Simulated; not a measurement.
# Ag2Fe2S4, r2SCAN: a self-consistent calculation at fixed positions

Program: an electronic-structure code (development build), plane waves with its own PAW datasets. The cell matches entry 9004979 of the Crystallography Open Database, at 1.038 times its volume per atom.

## Input

Lengths are in Å, energies in eV and positions fractional. Keys for the starting density, mixing and convergence are left out.

```yaml
crystal:
  lattice:
    - [-2.75218894, 2.75218894, 5.49106516]
    - [2.75218894, -2.75218894, 5.49106516]
    - [2.75218894, 2.75218894, -5.49106516]
  atoms:
    - { symbol: Ag, position: [0.0, 0.0, 0.0] }
    - { symbol: Ag, position: [0.75, 0.25, 0.5] }
    - { symbol: Fe, position: [0.5, 0.5, 0.0], spin: 4.0 }
    - { symbol: Fe, position: [0.25, 0.75, 0.5], spin: -4.0 }
    - { symbol: S, position: [0.375, 0.4107, 0.5357] }
    - { symbol: S, position: [0.5893, 0.125, 0.9643] }
    - { symbol: S, position: [0.875, 0.8393, 0.4643] }
    - { symbol: S, position: [0.1607, 0.625, 0.0357] }
kpoints:
  mp_grid: { grid: [4, 4, 5], shift: [0.5, 0.5, 0.5] }
magnetization:
  spin_polarized: true
scf:
  occupations: { method: fermi_dirac, width: 0.012 }
hamiltonian:
  pseudopotentials: { kind: paw }
  xc: r2scan
basis:
  ecutwfc: 500
```

## Result

- Free energy: -27806.3891 eV per cell, -3475.7986 eV per atom (its zero depends on the PAW datasets)
- Energy extrapolated to zero smearing: -27806.3891 eV per cell
- Valence electrons: 94
- k-points at the start of the run: 40
- Spin: collinear
- Total spin moment of the cell: about 0.0 μB

Electrons near each atom are the smooth valence density's integral over a sphere (radii in Å: Ag 1.40, Fe 1.40, S 1.32). The spheres may overlap, only waves up to 11 Å⁻¹ are summed, and the values aren't ionic charges. The spin moments are the program's own, from other spheres that don't overlap.

| Atom | Electrons | Spin moment, μB |
|---|---|---|
| Ag 1 | 18.10 | 0.00 |
| Ag 2 | 18.10 | 0.00 |
| Fe 3 | 15.52 | 3.45 |
| Fe 4 | 15.52 | -3.45 |
| S 5 | 5.48 | 0.00 |
| S 6 | 5.48 | 0.00 |
| S 7 | 5.48 | 0.00 |
| S 8 | 5.48 | 0.00 |

Long-wave Fourier components of the smooth valence density, as its integral over the cell times exp(-iG·r), in electrons:

| h k l | d, Å | Re | Im |
|---|---|---|---|
| 0 1 0 | 4.921 | 0.96 | -0.96 |
| 0 1 -1 | 4.921 | 0.96 | 0.96 |
| 1 0 0 | 4.921 | 0.96 | 0.96 |
| 1 0 -1 | 4.921 | 0.96 | -0.96 |
| 0 2 -1 | 3.175 | 49.4 | -11.2 |
| 1 1 0 | 3.175 | 49.4 | 11.2 |
| 1 1 -2 | 3.175 | 49.4 | 11.2 |
| 2 0 -1 | 3.175 | 49.4 | -11.2 |
| 1 2 -2 | 3.048 | 2.33 | -2.33 |
| 1 2 -1 | 3.048 | 2.33 | 2.33 |
| 2 1 -2 | 3.048 | 2.33 | 2.33 |
| 2 1 -1 | 3.048 | 2.33 | -2.33 |
| 1 -1 1 | 2.752 | 36.7 | 0.00 |
| 1 -1 -1 | 2.752 | 36.7 | 0.00 |

This state isn't known to be the ground state.
